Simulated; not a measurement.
# CsCuGa3, r2SCAN: a self-consistent calculation at fixed positions

Program: an electronic-structure code (development build), plane waves with its own PAW datasets. The cell is a known structure type with other elements put in, then strained and with its atoms displaced. It was generated, and needn't be a real material.

## Input

Lengths are in Å, energies in eV and positions fractional. Keys for the starting density, mixing and convergence are left out.

```yaml
crystal:
  lattice:
    - [0.00454, 4.660948, 0.006184]
    - [4.649786, 0.00454, -0.003703]
    - [2.331678, 2.325202, -5.674142]
  atoms:
    - { symbol: Cs, position: [0.10835, 0.130962, 0.726505] }
    - { symbol: Cu, position: [0.502834, 0.505262, 0.976411] }
    - { symbol: Ga, position: [0.885328, 0.400843, 0.203386] }
    - { symbol: Ga, position: [0.387786, 0.931922, 0.196399] }
    - { symbol: Ga, position: [0.753355, 0.742476, 0.485317] }
kpoints:
  mp_grid: { grid: [4, 4, 3], shift: [0.5, 0.5, 0.0] }
magnetization:
  spin_polarized: false
scf:
  occupations: { method: fermi_dirac }
  lower_state_search: "off"
hamiltonian:
  pseudopotentials: { kind: paw }
  xc: r2scan
basis:
  ecutwfc: 500
```

## Result

- Free energy: -23687.3649 eV per cell, -4737.4730 eV per atom (its zero depends on the PAW datasets)
- Energy extrapolated to zero smearing: -23687.3241 eV per cell
- Valence electrons: 67
- k-points at the start of the run: 24
- Spin: not polarised

Electrons near each atom are the smooth valence density's integral over a sphere (radii in Å: Cs 1.40, Cu 1.40, Ga 1.40). The spheres may overlap, only waves up to 11 Å⁻¹ are summed, and the values aren't ionic charges.

| Atom | Electrons |
|---|---|
| Cs 1 | 6.74 |
| Cu 2 | 18.39 |
| Ga 3 | 11.80 |
| Ga 4 | 11.80 |
| Ga 5 | 11.84 |

Long-wave Fourier components of the smooth valence density, as its integral over the cell times exp(-iG·r), in electrons:

| h k l | d, Å | Re | Im |
|---|---|---|---|
| 0 0 1 | 5.675 | 12.0 | -14.0 |
| 1 0 0 | 4.316 | -12.5 | 7.90 |
| 1 0 1 | 4.308 | -13.2 | -8.69 |
| 0 1 1 | 4.305 | -12.9 | -9.72 |
| 0 1 0 | 4.300 | -12.6 | 5.67 |
| 1 1 1 | 3.295 | 9.04 | 3.70 |
| 1 -1 0 | 3.289 | 9.53 | -3.47 |
| 1 0 -1 | 2.941 | -17.9 | -8.66 |
| 0 1 2 | 2.937 | -19.3 | 6.75 |
| 1 0 2 | 2.934 | -18.6 | 6.11 |
| 0 1 -1 | 2.933 | -14.8 | -7.55 |
| 1 1 0 | 2.850 | -0.14 | -20.1 |
| 1 -1 -1 | 2.849 | 3.15 | -20.6 |
| 1 1 2 | 2.849 | -0.90 | 20.9 |

This state isn't known to be the ground state.
